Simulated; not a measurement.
# Ba2Ti2O6, r2SCAN: a self-consistent calculation at fixed positions

Program: an electronic-structure code (development build), plane waves with its own PAW datasets. The cell matches entry 9014230 of the Crystallography Open Database, at 1.009 times its volume per atom.

## Input

Lengths are in Å, energies in eV and positions fractional. Keys for the starting density, mixing and convergence are left out.

```yaml
crystal:
  lattice:
    - [4.02651777, 4.01528503, 0.0]
    - [4.0040924, -4.01528503, 0.0]
    - [0.01121269, 0.0111826, 4.015275]
  atoms:
    - { symbol: Ba, position: [0.0, 0.0, 0.0] }
    - { symbol: Ba, position: [0.5, 0.5, 0.0] }
    - { symbol: Ti, position: [0.488, 0.0, 0.488] }
    - { symbol: Ti, position: [0.988, 0.5, 0.488] }
    - { symbol: O, position: [0.0116, 0.5, 0.0195] }
    - { symbol: O, position: [0.5116, 0.0, 0.0195] }
    - { symbol: O, position: [0.26555, 0.75395, 0.5116] }
    - { symbol: O, position: [0.76555, 0.25395, 0.5116] }
    - { symbol: O, position: [0.26555, 0.24605, 0.5116] }
    - { symbol: O, position: [0.76555, 0.74605, 0.5116] }
kpoints:
  mp_grid: { grid: [3, 3, 5], shift: [0.5, 0.5, 0.0] }
magnetization:
  spin_polarized: false
scf:
  occupations: { method: fermi_dirac, width: 0.0212 }
hamiltonian:
  pseudopotentials: { kind: paw }
  xc: r2scan
basis:
  ecutwfc: 500
```

## Result

- Free energy: -20367.6734 eV per cell, -2036.7673 eV per atom (its zero depends on the PAW datasets)
- Energy extrapolated to zero smearing: -20367.6734 eV per cell
- Valence electrons: 80
- k-points at the start of the run: 16
- Spin: not polarised

Electrons near each atom are the smooth valence density's integral over a sphere (radii in Å: Ba 1.40, Ti 1.40, O 0.95). The spheres may overlap, only waves up to 11 Å⁻¹ are summed, and the values aren't ionic charges.

| Atom | Electrons |
|---|---|
| Ba 1 | 7.44 |
| Ba 2 | 7.44 |
| Ti 3 | 11.81 |
| Ti 4 | 11.81 |
| O 5 | 5.75 |
| O 6 | 5.75 |
| O 7 | 5.75 |
| O 8 | 5.75 |
| O 9 | 5.75 |
| O 10 | 5.75 |

Long-wave Fourier components of the smooth valence density, as its integral over the cell times exp(-iG·r), in electrons:

| h k l | d, Å | Re | Im |
|---|---|---|---|
| 0 0 1 | 4.015 | -17.0 | -1.10 |
| 1 1 0 | 4.015 | -17.0 | -1.10 |
| 1 -1 0 | 4.015 | -17.0 | -1.10 |
| 1 1 1 | 2.843 | 11.1 | 4.29 |
| 1 -1 1 | 2.843 | 11.1 | 4.29 |
| 2 0 0 | 2.843 | 11.1 | 4.29 |
| 1 1 -1 | 2.835 | 11.0 | 0.00 |
| 1 -1 -1 | 2.835 | 11.0 | 0.00 |
| 0 2 0 | 2.835 | 11.0 | 0.00 |
| 2 0 1 | 2.325 | 13.8 | -8.54 |
| 0 2 1 | 2.316 | 14.2 | -2.86 |
| 0 2 -1 | 2.316 | 14.2 | 2.86 |
| 2 0 -1 | 2.316 | 14.2 | -2.86 |
| 0 0 2 | 2.008 | 29.4 | -1.89 |

This state isn't known to be the ground state.
